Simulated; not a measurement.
# O6Ga2Sn2, a composed functional: a self-consistent calculation at fixed positions

Program: an electronic-structure code (development build), plane waves with its own PAW datasets. The cell is a known structure type with other elements put in, at an estimated volume, with no exact symmetry. It was generated, and needn't be a real material.

## Input

Lengths are in Å, energies in eV and positions fractional. Keys for the starting density, mixing and convergence are left out.

```yaml
crystal:
  lattice:
    - [1.62037272, 2.89462271, 0.01245769]
    - [-1.7021376, 2.94182994, 0.02922328]
    - [-0.06098074, 0.08752567, 12.23427294]
  atoms:
    - { symbol: O, position: [0.332692, 0.304388, 0.084246] }
    - { symbol: O, position: [0.7137, 0.630619, 0.59761] }
    - { symbol: O, position: [0.360234, 0.377862, 0.409436] }
    - { symbol: O, position: [0.528059, 0.710119, 0.906792] }
    - { symbol: O, position: [0.024293, 0.958811, 0.244592] }
    - { symbol: O, position: [0.975351, 0.028502, 0.748776] }
    - { symbol: Ga, position: [0.277801, 0.336377, 0.27945] }
    - { symbol: Ga, position: [0.648094, 0.638014, 0.749764] }
    - { symbol: Sn, position: [0.053655, 0.971965, 0.02925] }
    - { symbol: Sn, position: [0.931912, 0.998301, 0.515961] }
kpoints:
  mp_grid: { grid: [6, 6, 2], shift: [0.0, 0.5, 0.5] }
magnetization:
  spin_polarized: false
scf:
  occupations: { method: fermi_dirac, width: 0.055 }
  lower_state_search: "off"
hamiltonian:
  pseudopotentials: { kind: paw }
  xc:
    exchange: { pbe: { weight: 1.0, kappa: 1.153, mu: 0.1433 } }
    correlation: pbesol
basis:
  ecutwfc: 420
```

## Result

- Free energy: -22824.2403 eV per cell, -2282.4240 eV per atom (its zero depends on the PAW datasets)
- Energy extrapolated to zero smearing: -22824.2272 eV per cell
- Valence electrons: 90
- k-points at the start of the run: 36
- Spin: not polarised

Electrons near each atom are the smooth valence density's integral over a sphere (radii in Å: O 0.95, Ga 1.40, Sn 1.40). The spheres may overlap, only waves up to 11 Å⁻¹ are summed, and the values aren't ionic charges.

| Atom | Electrons |
|---|---|
| O 1 | 5.78 |
| O 2 | 5.80 |
| O 3 | 5.86 |
| O 4 | 5.64 |
| O 5 | 5.71 |
| O 6 | 5.78 |
| Ga 7 | 13.43 |
| Ga 8 | 13.19 |
| Sn 9 | 12.61 |
| Sn 10 | 12.52 |

Long-wave Fourier components of the smooth valence density, as its integral over the cell times exp(-iG·r), in electrons:

| h k l | d, Å | Re | Im |
|---|---|---|---|
| 0 0 1 | 12.233 | -2.13 | -0.34 |
| 0 0 2 | 6.116 | -1.67 | -2.71 |
| 0 0 3 | 4.078 | 4.98 | -4.00 |
| 0 0 4 | 3.058 | 26.4 | -13.9 |
| 0 1 0 | 2.922 | 5.42 | 1.23 |
| 1 1 0 | 2.917 | 9.89 | -0.69 |
| 1 0 0 | 2.852 | 6.13 | -3.09 |
| 0 1 1 | 2.852 | -16.2 | 0.96 |
| 1 1 1 | 2.847 | 24.6 | -2.65 |
| 0 1 -1 | 2.832 | 23.3 | 4.15 |
| 1 1 -1 | 2.829 | -20.8 | -11.0 |
| 1 0 -1 | 2.779 | 22.1 | -2.56 |
| 1 0 1 | 2.777 | -25.6 | -11.8 |
| 0 1 2 | 2.653 | 13.5 | -5.00 |

This state isn't known to be the ground state.
